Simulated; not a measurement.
# H4Se4Te4Ga, PBE: a self-consistent calculation at fixed positions

Program: an electronic-structure code (development build), plane waves with its own PAW datasets. The cell is a known structure type with other elements put in, then strained and with its atoms displaced. It was generated, and needn't be a real material.

## Input

Lengths are in Å, energies in eV and positions fractional. Keys for the starting density, mixing and convergence are left out.

```yaml
crystal:
  lattice:
    - [0.005514, 5.21737, 5.206569]
    - [5.210352, 0.012107, 5.199975]
    - [5.214041, 5.214466, 0.008418]
  atoms:
    - { symbol: H, position: [0.386853, 0.393723, 0.418804] }
    - { symbol: H, position: [0.768217, 0.462221, 0.351365] }
    - { symbol: H, position: [0.388686, 0.413099, 0.801064] }
    - { symbol: H, position: [0.427538, 0.805722, 0.411246] }
    - { symbol: Se, position: [0.658606, 0.630463, 0.605062] }
    - { symbol: Se, position: [0.094327, 0.60876, 0.639164] }
    - { symbol: Se, position: [0.684091, 0.625986, 0.063729] }
    - { symbol: Se, position: [0.616454, 0.0501, 0.6225] }
    - { symbol: Te, position: [0.12781, 0.203432, 0.111395] }
    - { symbol: Te, position: [0.561979, 0.162439, 0.134266] }
    - { symbol: Te, position: [0.137657, 0.111211, 0.584799] }
    - { symbol: Te, position: [0.118275, 0.568564, 0.183047] }
    - { symbol: Ga, position: [0.016046, 0.011817, 0.964288] }
kpoints:
  mp_grid: { grid: [3, 3, 3], shift: [0.0, 0.5, 0.0] }
magnetization:
  spin_polarized: false
scf:
  occupations: { method: fermi_dirac }
  lower_state_search: "off"
hamiltonian:
  pseudopotentials: { kind: paw }
  xc: pbe
basis:
  ecutwfc: 420
```

## Result

- Free energy: -53632.0151 eV per cell, -4125.5396 eV per atom (its zero depends on the PAW datasets)
- Energy extrapolated to zero smearing: -53631.8637 eV per cell
- Valence electrons: 145
- k-points at the start of the run: 14
- Spin: not polarised

Electrons near each atom are the smooth valence density's integral over a sphere (radii in Å: H 0.66, Se 1.40, Te 1.40, Ga 1.40). The spheres may overlap, only waves up to 11 Å⁻¹ are summed, and the values aren't ionic charges.

| Atom | Electrons |
|---|---|
| H 1 | 0.45 |
| H 2 | 0.48 |
| H 3 | 0.45 |
| H 4 | 0.45 |
| Se 5 | 14.57 |
| Se 6 | 14.56 |
| Se 7 | 14.62 |
| Se 8 | 14.58 |
| Te 9 | 13.94 |
| Te 10 | 13.91 |
| Te 11 | 14.10 |
| Te 12 | 13.95 |
| Ga 13 | 12.22 |

Long-wave Fourier components of the smooth valence density, as its integral over the cell times exp(-iG·r), in electrons:

| h k l | d, Å | Re | Im |
|---|---|---|---|
| 1 1 1 | 6.021 | 11.7 | 1.68 |
| 1 0 0 | 6.013 | 12.9 | 0.62 |
| 0 0 1 | 6.008 | 5.21 | 1.50 |
| 0 1 0 | 6.003 | 1.41 | -3.78 |
| 1 0 1 | 5.210 | 1.19 | 1.39 |
| 0 1 1 | 5.209 | -11.1 | 0.03 |
| 1 1 0 | 5.199 | -21.0 | -2.57 |
| 1 1 2 | 3.687 | 10.2 | 1.16 |
| 2 1 1 | 3.685 | 11.3 | 2.91 |
| 1 2 1 | 3.681 | 19.6 | 1.71 |
| 1 -1 0 | 3.680 | 12.0 | -2.84 |
| 1 0 -1 | 3.679 | 13.3 | 0.28 |
| 0 1 -1 | 3.675 | 12.2 | -16.8 |
| 2 1 2 | 3.145 | 4.48 | -10.5 |

This state isn't known to be the ground state.
